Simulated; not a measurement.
# Si3Li3Ga3CeP, PBE: a self-consistent calculation at fixed positions

Program: an electronic-structure code (development build), plane waves with its own PAW datasets. The cell is a stack of two films. It was generated, and needn't be a real material.

## Input

Lengths are in Å, energies in eV and positions fractional. Keys for the starting density, mixing and convergence are left out.

```yaml
crystal:
  lattice:
    - [4.069901, 0.021432, 0.001334]
    - [2.01639, -3.512202, -0.013153]
    - [0.004816, 0.057601, 14.608054]
  atoms:
    - { symbol: Si, position: [0.550826, 0.741949, 0.178643] }
    - { symbol: Si, position: [0.814459, 0.152572, 0.409068] }
    - { symbol: Si, position: [0.159644, 0.394902, 0.651563] }
    - { symbol: Li, position: [0.947036, 0.073871, 0.048429] }
    - { symbol: Li, position: [0.320265, 0.356799, 0.300474] }
    - { symbol: Li, position: [0.53017, 0.699259, 0.534991] }
    - { symbol: Ga, position: [0.174936, 0.410617, 0.127727] }
    - { symbol: Ga, position: [0.50666, 0.81221, 0.3505] }
    - { symbol: Ga, position: [0.863548, 0.084668, 0.598541] }
    - { symbol: Ce, position: [0.860074, 0.53518, 0.912378] }
    - { symbol: P, position: [0.140292, 0.831692, 0.813956] }
kpoints:
  mp_grid: { grid: [5, 5, 2], shift: [0.0, 0.5, 0.5] }
magnetization:
  spin_polarized: false
scf:
  occupations: { method: fermi_dirac }
  lower_state_search: "off"
hamiltonian:
  pseudopotentials: { kind: paw }
  xc: pbe
basis:
  ecutwfc: 420
```

## Result

- Free energy: -21201.4305 eV per cell, -1927.4028 eV per atom (its zero depends on the PAW datasets)
- Energy extrapolated to zero smearing: -21201.2944 eV per cell
- Valence electrons: 77
- k-points at the start of the run: 25
- Spin: not polarised

Electrons near each atom are the smooth valence density's integral over a sphere (radii in Å: Si 1.40, Li 1.40, Ga 1.40, Ce 1.40, P 1.39). The spheres may overlap, only waves up to 11 Å⁻¹ are summed, and the values aren't ionic charges.

| Atom | Electrons |
|---|---|
| Si 1 | 3.36 |
| Si 2 | 3.28 |
| Si 3 | 3.19 |
| Li 4 | 2.91 |
| Li 5 | 3.29 |
| Li 6 | 2.91 |
| Ga 7 | 12.30 |
| Ga 8 | 12.36 |
| Ga 9 | 12.26 |
| Ce 10 | 9.46 |
| P 11 | 4.50 |

Long-wave Fourier components of the smooth valence density, as its integral over the cell times exp(-iG·r), in electrons:

| h k l | d, Å | Re | Im |
|---|---|---|---|
| 0 0 1 | 14.608 | -2.14 | -7.03 |
| 0 0 2 | 7.304 | 2.08 | -3.72 |
| 0 0 3 | 4.869 | 3.24 | 6.17 |
| 0 0 4 | 3.652 | -30.1 | -10.6 |
| 1 0 0 | 3.540 | 5.36 | 1.44 |
| 0 1 0 | 3.523 | -1.07 | 0.99 |
| 1 1 0 | 3.508 | -4.40 | -4.89 |
| 1 0 1 | 3.444 | -0.53 | 4.23 |
| 1 0 -1 | 3.437 | 20.0 | -21.9 |
| 0 1 -1 | 3.431 | -19.4 | -8.18 |
| 0 1 1 | 3.418 | -13.3 | 2.14 |
| 1 1 -1 | 3.414 | -9.00 | -9.80 |
| 1 1 1 | 3.409 | -15.9 | 16.6 |
| 1 0 2 | 3.191 | 2.02 | -7.15 |

This state isn't known to be the ground state.
